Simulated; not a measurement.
# Nd4O4S3, a composed functional: a self-consistent calculation at fixed positions

Program: an electronic-structure code (development build), plane waves with its own PAW datasets. The cell is a known structure type with other elements put in, then strained and with its atoms displaced. It was generated, and needn't be a real material.

## Input

Lengths are in Å, energies in eV and positions fractional. Keys for the starting density, mixing and convergence are left out.

```yaml
crystal:
  lattice:
    - [0.021884, 0.003957, 4.07301]
    - [0.038779, -8.253665, -0.008287]
    - [6.516229, -0.027889, 2.071809]
  atoms:
    - { symbol: Nd, position: [0.927363, 0.497196, 0.045961] }
    - { symbol: O, position: [0.394733, 0.493025, 0.238371] }
    - { symbol: S, position: [0.685592, 0.995032, 0.616589] }
    - { symbol: S, position: [0.678345, 0.663744, 0.693198] }
    - { symbol: S, position: [0.664769, 0.358199, 0.690445] }
    - { symbol: Nd, position: [0.309808, 0.768613, 0.364058] }
    - { symbol: Nd, position: [0.309737, 0.228663, 0.383276] }
    - { symbol: Nd, position: [0.996867, 0.985198, 0.005276] }
    - { symbol: O, position: [0.915097, 0.769306, 0.186843] }
    - { symbol: O, position: [0.917217, 0.237766, 0.182454] }
    - { symbol: O, position: [0.417786, 0.00785, 0.188471] }
kpoints:
  mp_grid: { grid: [5, 2, 3], shift: [0.5, 0.0, 0.0] }
magnetization:
  spin_polarized: false
scf:
  occupations: { method: fermi_dirac }
hamiltonian:
  pseudopotentials: { kind: paw }
  xc: { exchange: r2scan, correlation: pbesol }
basis:
  ecutwfc: 500
```

## Result

- Free energy: -34438.9523 eV per cell, -3130.8138 eV per atom (its zero depends on the PAW datasets)
- Energy extrapolated to zero smearing: -34438.2490 eV per cell
- Valence electrons: 98
- k-points at the start of the run: 16
- Spin: not polarised

Electrons near each atom are the smooth valence density's integral over a sphere (radii in Å: Nd 1.40, O 0.95, S 1.32). The spheres may overlap, only waves up to 11 Å⁻¹ are summed, and the values aren't ionic charges.

| Atom | Electrons |
|---|---|
| Nd 1 | 11.51 |
| O 2 | 5.74 |
| S 3 | 5.29 |
| S 4 | 5.18 |
| S 5 | 5.21 |
| Nd 6 | 11.51 |
| Nd 7 | 11.47 |
| Nd 8 | 11.56 |
| O 9 | 5.79 |
| O 10 | 5.72 |
| O 11 | 5.78 |

Long-wave Fourier components of the smooth valence density, as its integral over the cell times exp(-iG·r), in electrons:

| h k l | d, Å | Re | Im |
|---|---|---|---|
| 0 1 0 | 8.253 | 3.43 | 0.93 |
| 0 0 1 | 6.505 | 6.02 | -28.6 |
| 0 1 1 | 5.132 | -0.95 | -0.51 |
| 0 1 -1 | 5.086 | -0.83 | 2.85 |
| 0 2 0 | 4.127 | 1.89 | 2.74 |
| 1 0 1 | 3.899 | 4.75 | 8.53 |
| 1 0 0 | 3.875 | 5.24 | -2.38 |
| 1 1 1 | 3.526 | 1.70 | -1.58 |
| 1 -1 1 | 3.524 | 0.07 | -0.83 |
| 1 -1 0 | 3.514 | 1.60 | -5.13 |
| 1 1 0 | 3.501 | 0.32 | -3.21 |
| 0 2 1 | 3.499 | 22.2 | 9.43 |
| 0 2 -1 | 3.470 | 21.9 | -5.98 |
| 0 0 2 | 3.252 | -5.83 | -8.21 |

This state isn't known to be the ground state.
